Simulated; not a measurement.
# Cd2F4, LDA: a self-consistent calculation at fixed positions

Program: an electronic-structure code (development build), plane waves with its own PAW datasets. The cell is strained, with displaced atoms. It was generated, and needn't be a real material.

## Input

Lengths are in Å, energies in eV and positions fractional. Keys for the starting density, mixing and convergence are left out.

```yaml
crystal:
  lattice:
    - [-2.701582, 5.527522, 2.592758]
    - [2.845563, -0.050651, 2.838041]
    - [2.723264, 2.738778, 0.071648]
  atoms:
    - { symbol: Cd, position: [0.00056, 0.011663, 0.973224] }
    - { symbol: Cd, position: [0.492568, 0.522115, 0.018948] }
    - { symbol: F, position: [0.139467, 0.390964, 0.280725] }
    - { symbol: F, position: [0.64756, 0.913309, 0.250095] }
    - { symbol: F, position: [0.401779, 0.150397, 0.728584] }
    - { symbol: F, position: [0.897895, 0.620699, 0.814407] }
kpoints:
  mp_grid: { grid: [3, 5, 6], shift: [0.5, 0.5, 0.5] }
magnetization:
  spin_polarized: false
scf:
  occupations: { method: methfessel_paxton, width: 0.0157 }
  lower_state_search: "off"
hamiltonian:
  pseudopotentials: { kind: paw }
  xc: lda
basis:
  ecutwfc: 420
```

## Result

- Free energy: -19412.0282 eV per cell, -3235.3380 eV per atom (its zero depends on the PAW datasets)
- Energy extrapolated to zero smearing: -19412.0282 eV per cell
- Valence electrons: 68
- k-points at the start of the run: 45
- Spin: not polarised

Electrons near each atom are the smooth valence density's integral over a sphere (radii in Å: Cd 1.40, F 0.96). The spheres may overlap, only waves up to 11 Å⁻¹ are summed, and the values aren't ionic charges.

| Atom | Electrons |
|---|---|
| Cd 1 | 18.62 |
| Cd 2 | 18.51 |
| F 3 | 6.67 |
| F 4 | 6.65 |
| F 5 | 6.65 |
| F 6 | 6.66 |

Long-wave Fourier components of the smooth valence density, as its integral over the cell times exp(-iG·r), in electrons:

| h k l | d, Å | Re | Im |
|---|---|---|---|
| 1 0 0 | 6.199 | 0.20 | -0.53 |
| 0 1 0 | 3.390 | -0.25 | -0.43 |
| 0 1 1 | 3.353 | -0.45 | 6.85 |
| 1 0 1 | 3.306 | 2.00 | 5.44 |
| 1 -1 0 | 3.290 | 26.5 | 3.65 |
| 1 1 1 | 3.211 | 27.9 | -1.65 |
| 0 0 1 | 3.100 | 27.5 | 0.26 |
| 2 0 0 | 3.099 | 28.2 | 0.93 |
| 2 0 1 | 2.763 | 6.21 | 9.50 |
| 1 -1 -1 | 2.743 | 4.13 | 0.52 |
| 1 1 0 | 2.735 | 5.13 | 3.08 |
| 2 -1 0 | 2.583 | -0.16 | -2.50 |
| 2 1 1 | 2.523 | -1.38 | 2.78 |
| 1 0 -1 | 2.435 | 1.09 | -1.19 |

This state isn't known to be the ground state.
